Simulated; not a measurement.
# ReTi, a composed functional: a self-consistent calculation at fixed positions

Program: an electronic-structure code (development build), plane waves with its own PAW datasets. The cell matches entry 1523516 of the Crystallography Open Database, at 1.031 times its volume per atom.

## Input

Lengths are in Å, energies in eV and positions fractional. Keys for the starting density, mixing and convergence are left out.

```yaml
crystal:
  lattice:
    - [3.150069, 0.0, 0.0]
    - [0.0, 3.150069, 0.0]
    - [0.0, 0.0, 3.150069]
  atoms:
    - { symbol: Re, position: [0.0, 0.0, 0.0], spin: 2.0 }
    - { symbol: Ti, position: [0.5, 0.5, 0.5], spin: 1.0 }
kpoints:
  mp_grid: { grid: [6, 6, 6], shift: [0, 0, 0] }
magnetization:
  spin_polarized: true
scf:
  occupations: { method: fermi_dirac, width: 0.1317 }
hamiltonian:
  pseudopotentials: { kind: paw }
  xc:
    exchange: pbe
    correlation: pbe
    exx: { coeff: 0.259, omega: 0.325 }
basis:
  ecutwfc: 420
```

## Result

- Free energy: -13369.1327 eV per cell, -6684.5664 eV per atom (its zero depends on the PAW datasets)
- Energy extrapolated to zero smearing: -13369.0912 eV per cell
- Valence electrons: 27
- k-points at the start of the run: 20
- Spin: collinear, with every site's spin moment under 0.01 μB

Electrons near each atom are the smooth valence density's integral over a sphere (radii in Å: Re 1.40, Ti 1.40). The spheres may overlap, only waves up to 11 Å⁻¹ are summed, and the values aren't ionic charges.

| Atom | Electrons |
|---|---|
| Re 1 | 13.69 |
| Ti 2 | 11.17 |

Long-wave Fourier components of the smooth valence density, as its integral over the cell times exp(-iG·r), in electrons:

| h k l | d, Å | Re | Im |
|---|---|---|---|
| 0 0 1 | 3.150 | 1.11 | 0.00 |
| 0 1 0 | 3.150 | 1.11 | 0.00 |
| 1 0 0 | 3.150 | 1.11 | 0.00 |
| 0 1 1 | 2.227 | 10.8 | 0.00 |
| 0 1 -1 | 2.227 | 10.8 | 0.00 |
| 1 0 1 | 2.227 | 10.8 | 0.00 |
| 1 0 -1 | 2.227 | 10.8 | 0.00 |
| 1 1 0 | 2.227 | 10.8 | 0.00 |
| 1 -1 0 | 2.227 | 10.8 | 0.00 |
| 1 1 1 | 1.819 | -0.48 | 0.00 |
| 1 1 -1 | 1.819 | -0.48 | 0.00 |
| 1 -1 1 | 1.819 | -0.48 | 0.00 |
| 1 -1 -1 | 1.819 | -0.48 | 0.00 |
| 0 0 2 | 1.575 | 5.82 | 0.00 |

This state isn't known to be the ground state.
